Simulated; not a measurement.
# O6Nd2Al2, a composed functional +U: a self-consistent calculation at fixed positions

Program: an electronic-structure code (development build), plane waves with its own PAW datasets. The cell matches entry 1521178 of the Crystallography Open Database, at 0.984 times its volume per atom.

## Input

Lengths are in Å, energies in eV and positions fractional. Keys for the starting density, mixing and convergence are left out.

```yaml
crystal:
  lattice:
    - [2.654889, 1.532805, 4.308139]
    - [-2.654889, 1.532805, 4.308139]
    - [0.0, -3.0656, 4.308139]
  atoms:
    - { symbol: O, position: [0.7943, 0.7057, 0.25] }
    - { symbol: O, position: [0.25, 0.7943, 0.7057] }
    - { symbol: O, position: [0.7057, 0.25, 0.7943] }
    - { symbol: O, position: [0.2057, 0.2943, 0.75] }
    - { symbol: O, position: [0.75, 0.2057, 0.2943] }
    - { symbol: O, position: [0.2943, 0.75, 0.2057] }
    - { symbol: Nd, position: [0.25, 0.25, 0.25] }
    - { symbol: Nd, position: [0.75, 0.75, 0.75] }
    - { symbol: Al, position: [0.0, 0.0, 0.0] }
    - { symbol: Al, position: [0.5, 0.5, 0.5] }
kpoints:
  mp_grid: { grid: [4, 4, 4], shift: [0.5, 0.5, 0.5] }
magnetization:
  spin_polarized: false
scf:
  occupations: { method: fermi_dirac }
hamiltonian:
  pseudopotentials: { kind: paw }
  xc: { exchange: r2scan, correlation: pbe }
  hubbard: { projectors: atomic, sites: [{ species: Nd, l: f, u_eff: 4.73 }] }
basis:
  ecutwfc: 500
```

## Result

- Free energy: -19191.7395 eV per cell, -1919.1740 eV per atom (its zero depends on the PAW datasets)
- Energy extrapolated to zero smearing: -19191.6133 eV per cell
- Valence electrons: 70
- k-points at the start of the run: 32 (the crystal's symmetry wasn't imposed)
- Spin: not polarised

Electrons near each atom are the smooth valence density's integral over a sphere (radii in Å: O 0.95, Nd 1.40, Al 1.40). The spheres may overlap, only waves up to 11 Å⁻¹ are summed, and the values aren't ionic charges.

| Atom | Electrons |
|---|---|
| O 1 | 5.88 |
| O 2 | 5.87 |
| O 3 | 5.88 |
| O 4 | 5.88 |
| O 5 | 5.87 |
| O 6 | 5.88 |
| Nd 7 | 11.42 |
| Nd 8 | 11.42 |
| Al 9 | 4.12 |
| Al 10 | 4.12 |

Eigenvalues of the Hubbard occupation matrices (for one spin):

- Nd 7 4f: 0.01 0.01 0.02 0.02 0.03 0.53 1.00
- Nd 8 4f: 0.01 0.01 0.02 0.02 0.03 0.53 1.00

Long-wave Fourier components of the smooth valence density, as its integral over the cell times exp(-iG·r), in electrons:

| h k l | d, Å | Re | Im |
|---|---|---|---|
| 1 1 0 | 3.747 | -5.14 | 0.00 |
| 0 1 1 | 3.747 | -5.14 | 0.00 |
| 1 0 1 | 3.747 | -5.14 | 0.00 |
| 0 1 -1 | 2.655 | 2.41 | 0.00 |
| 1 0 -1 | 2.655 | 2.38 | 0.00 |
| 1 -1 0 | 2.655 | 2.38 | 0.00 |
| 1 2 1 | 2.644 | 3.65 | 0.00 |
| 2 1 1 | 2.644 | 3.63 | 0.00 |
| 1 1 2 | 2.644 | 3.65 | 0.00 |
| 1 2 0 | 2.260 | 7.82 | 0.00 |
| 2 1 0 | 2.260 | -7.83 | 0.00 |
| 0 2 1 | 2.260 | -7.83 | 0.00 |
| 2 0 1 | 2.260 | 7.83 | 0.00 |
| 0 1 2 | 2.260 | 7.83 | 0.00 |

This state isn't known to be the ground state.
